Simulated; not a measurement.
# Te2B2Zr2, r2SCAN: a self-consistent calculation at fixed positions

Program: an electronic-structure code (development build), plane waves with its own PAW datasets. The cell is a known structure type with other elements put in, then strained and with its atoms displaced. It was generated, and needn't be a real material.

## Input

Lengths are in Å, energies in eV and positions fractional. Keys for the starting density, mixing and convergence are left out.

```yaml
crystal:
  lattice:
    - [3.638685, -0.053151, -0.021049]
    - [-0.053151, 3.676594, -0.095877]
    - [-0.047842, -0.217914, 8.37244]
  atoms:
    - { symbol: Te, position: [0.9768, 0.491617, 0.62149] }
    - { symbol: Te, position: [0.504082, 0.028592, 0.35382] }
    - { symbol: B, position: [0.997284, 0.978955, 0.99834] }
    - { symbol: B, position: [0.513177, 0.514847, 0.998091] }
    - { symbol: Zr, position: [0.976394, 0.50508, 0.280329] }
    - { symbol: Zr, position: [0.529316, 0.98114, 0.722133] }
kpoints:
  mp_grid: { grid: [5, 5, 2], shift: [0.0, 0.0, 0.0] }
magnetization:
  spin_polarized: false
scf:
  occupations: { method: tetrahedron }
  lower_state_search: "off"
hamiltonian:
  pseudopotentials: { kind: paw }
  xc: r2scan
basis:
  ecutwfc: 500
```

## Result

- Free energy: -22689.2817 eV per cell, -3781.5469 eV per atom (its zero depends on the PAW datasets)
- Valence electrons: 62
- k-points at the start of the run: 26
- Spin: not polarised

Electrons near each atom are the smooth valence density's integral over a sphere (radii in Å: Te 1.40, B 1.15, Zr 1.40). The spheres may overlap, only waves up to 11 Å⁻¹ are summed, and the values aren't ionic charges.

| Atom | Electrons |
|---|---|
| Te 1 | 14.59 |
| Te 2 | 14.61 |
| B 3 | 2.11 |
| B 4 | 2.11 |
| Zr 5 | 10.32 |
| Zr 6 | 10.20 |

Long-wave Fourier components of the smooth valence density, as its integral over the cell times exp(-iG·r), in electrons:

| h k l | d, Å | Re | Im |
|---|---|---|---|
| 0 0 1 | 8.363 | -18.0 | -1.43 |
| 0 0 2 | 4.182 | -13.8 | -0.06 |
| 0 1 0 | 3.672 | -0.24 | -1.06 |
| 1 0 0 | 3.637 | -0.03 | 4.48 |
| 0 1 -1 | 3.429 | 3.13 | 3.78 |
| 1 0 -1 | 3.351 | -0.16 | -3.82 |
| 1 0 1 | 3.320 | -2.28 | 0.86 |
| 0 1 1 | 3.299 | -0.28 | -0.51 |
| 0 1 -2 | 2.834 | -3.98 | -13.6 |
| 0 0 3 | 2.788 | 21.7 | 3.27 |
| 1 0 -2 | 2.762 | 1.59 | 11.6 |
| 1 0 2 | 2.727 | 3.76 | -14.6 |
| 0 1 2 | 2.690 | -1.40 | 12.7 |
| 1 -1 0 | 2.623 | -24.1 | -1.54 |

This state isn't known to be the ground state.
